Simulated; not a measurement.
# HRePb2Cl2O8, PBE: a self-consistent calculation at fixed positions

Program: an electronic-structure code (development build), plane waves with its own PAW datasets. The cell is a crystal's, with a point defect. It was generated, and needn't be a real material.

## Input

Lengths are in Å, energies in eV and positions fractional. Keys for the starting density, mixing and convergence are left out.

```yaml
crystal:
  lattice:
    - [5.464007, 0.037708, 0.018676]
    - [0.062663, 9.296252, 0.002726]
    - [0.014683, 0.00129, 4.380415]
  atoms:
    - { symbol: H, position: [0.003786, 0.124264, 0.243366] }
    - { symbol: Re, position: [0.507125, 0.873359, 0.770157] }
    - { symbol: Pb, position: [0.506826, 0.316795, 0.719974] }
    - { symbol: Pb, position: [0.996095, 0.678006, 0.209008] }
    - { symbol: Cl, position: [0.494229, 0.524988, 0.133517] }
    - { symbol: Cl, position: [0.002798, 0.471581, 0.684969] }
    - { symbol: O, position: [0.997827, 0.956355, 0.161804] }
    - { symbol: O, position: [0.507209, 0.04176, 0.643942] }
    - { symbol: O, position: [0.246564, 0.225216, 0.168528] }
    - { symbol: O, position: [0.241851, 0.778153, 0.650055] }
    - { symbol: O, position: [0.747438, 0.223525, 0.16631] }
    - { symbol: O, position: [0.744339, 0.78179, 0.65769] }
    - { symbol: O, position: [0.015061, 0.131275, 0.60897] }
    - { symbol: O, position: [0.493551, 0.870007, 0.102551] }
kpoints:
  mp_grid: { grid: [4, 2, 4], shift: [0.5, 0.5, 0.5] }
magnetization:
  spin_polarized: false
scf:
  occupations: { method: methfessel_paxton, width: 0.0144 }
  lower_state_search: "off"
hamiltonian:
  pseudopotentials: { kind: paw }
  xc: pbe
basis:
  ecutwfc: 420
```

## Result

- Free energy: -41375.2676 eV per cell, -2955.3763 eV per atom (its zero depends on the PAW datasets)
- Energy extrapolated to zero smearing: -41375.2674 eV per cell
- Valence electrons: 106
- k-points at the start of the run: 16
- Spin: not polarised

Electrons near each atom are the smooth valence density's integral over a sphere (radii in Å: H 0.66, Re 1.40, Pb 1.40, Cl 1.28, O 0.95). The spheres may overlap, only waves up to 11 Å⁻¹ are summed, and the values aren't ionic charges.

| Atom | Electrons |
|---|---|
| H 1 | 0.42 |
| Re 2 | 17.50 |
| Pb 3 | 11.69 |
| Pb 4 | 11.71 |
| Cl 5 | 6.19 |
| Cl 6 | 6.16 |
| O 7 | 5.23 |
| O 8 | 5.85 |
| O 9 | 5.22 |
| O 10 | 5.71 |
| O 11 | 5.23 |
| O 12 | 5.97 |
| O 13 | 5.14 |
| O 14 | 6.33 |

Long-wave Fourier components of the smooth valence density, as its integral over the cell times exp(-iG·r), in electrons:

| h k l | d, Å | Re | Im |
|---|---|---|---|
| 0 1 0 | 9.296 | 9.90 | 8.85 |
| 1 0 0 | 5.463 | -11.0 | 0.50 |
| 1 1 0 | 4.739 | -8.03 | 3.97 |
| 1 -1 0 | 4.682 | -7.42 | -3.31 |
| 0 2 0 | 4.648 | -14.9 | 10.8 |
| 0 0 1 | 4.380 | 2.22 | 10.5 |
| 0 1 1 | 3.963 | -1.40 | 8.04 |
| 0 1 -1 | 3.962 | -1.32 | -3.81 |
| 1 2 0 | 3.564 | -0.59 | -24.9 |
| 1 -2 0 | 3.517 | 1.05 | 24.3 |
| 1 0 1 | 3.429 | -4.50 | -20.5 |
| 1 0 -1 | 3.406 | -3.08 | 21.0 |
| 1 1 1 | 3.226 | 7.58 | -10.2 |
| 1 -1 1 | 3.208 | -4.05 | -8.43 |

This state isn't known to be the ground state.
